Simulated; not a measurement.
# I6Tl2Pb2, r2SCAN with spin-orbit coupling: a self-consistent calculation at fixed positions

Program: an electronic-structure code (development build), plane waves with its own PAW datasets. The cell is strained, with displaced atoms. It was generated, and needn't be a real material.

## Input

Lengths are in Å, energies in eV and positions fractional. Keys for the starting density, mixing and convergence are left out.

```yaml
crystal:
  lattice:
    - [4.604486, -0.000529, 0.000554]
    - [2.303094, -7.410686, -0.001066]
    - [-0.001419, -0.002139, -11.807046]
  atoms:
    - { symbol: I, position: [0.951415, 0.11736, 0.774473] }
    - { symbol: I, position: [0.096797, 0.882102, 0.278817] }
    - { symbol: Tl, position: [0.242644, 0.504714, 0.748932] }
    - { symbol: Tl, position: [0.757233, 0.486033, 0.258924] }
    - { symbol: I, position: [0.681252, 0.693165, 0.925666] }
    - { symbol: I, position: [0.319554, 0.307721, 0.465495] }
    - { symbol: I, position: [0.354045, 0.282476, 0.083212] }
    - { symbol: I, position: [0.662207, 0.707796, 0.592708] }
    - { symbol: Pb, position: [0.146823, 0.99552, 0.980828] }
    - { symbol: Pb, position: [0.986986, 0.991728, 0.509501] }
kpoints:
  mp_grid: { grid: [4, 3, 2], shift: [0.0, 0.5, 0.0] }
magnetization:
  noncollinear: true
  spin_orbit: true
scf:
  occupations: { method: fermi_dirac }
hamiltonian:
  pseudopotentials: { kind: paw_fr }
  xc: r2scan
basis:
  ecutwfc: 500
```

## Result

- Free energy: -91728.1755 eV per cell, -9172.8175 eV per atom (its zero depends on the PAW datasets)
- Energy extrapolated to zero smearing: -91728.1754 eV per cell
- Valence electrons: 156
- k-points at the start of the run: 14
- Spin: spinor wavefunctions, with every site's spin moment under 0.01 μB

Electrons near each atom are the smooth valence density's integral over a sphere (radii in Å: I 1.40, Tl 1.40, Pb 1.40). The spheres may overlap, only waves up to 11 Å⁻¹ are summed, and the values aren't ionic charges.

| Atom | Electrons |
|---|---|
| I 1 | 15.18 |
| I 2 | 15.11 |
| Tl 3 | 11.16 |
| Tl 4 | 11.12 |
| I 5 | 15.12 |
| I 6 | 15.08 |
| I 7 | 15.11 |
| I 8 | 15.11 |
| Pb 9 | 12.01 |
| Pb 10 | 11.89 |

Long-wave Fourier components of the smooth valence density, as the integral over the cell of the density times exp(-iG·r), in electrons:

| h k l | d, Å | Re | Im |
|---|---|---|---|
| 0 0 1 | 11.807 | -2.13 | 7.12 |
| 0 1 0 | 7.410 | 6.48 | 0.18 |
| 0 1 1 | 6.278 | -4.54 | -1.93 |
| 0 1 -1 | 6.276 | 7.55 | -2.36 |
| 0 0 2 | 5.904 | 8.65 | 3.84 |
| 0 1 2 | 4.618 | 5.90 | 2.65 |
| 0 1 -2 | 4.617 | 15.3 | -10.4 |
| 1 1 0 | 4.397 | 5.34 | -9.71 |
| 1 0 0 | 4.397 | 14.2 | -9.94 |
| 1 1 -1 | 4.121 | -8.88 | -7.30 |
| 1 0 -1 | 4.121 | 6.22 | -5.11 |
| 1 1 1 | 4.121 | 2.34 | -13.2 |
| 1 0 1 | 4.120 | -15.1 | -1.26 |
| 0 0 3 | 3.936 | -3.38 | 8.80 |

This state isn't known to be the ground state.
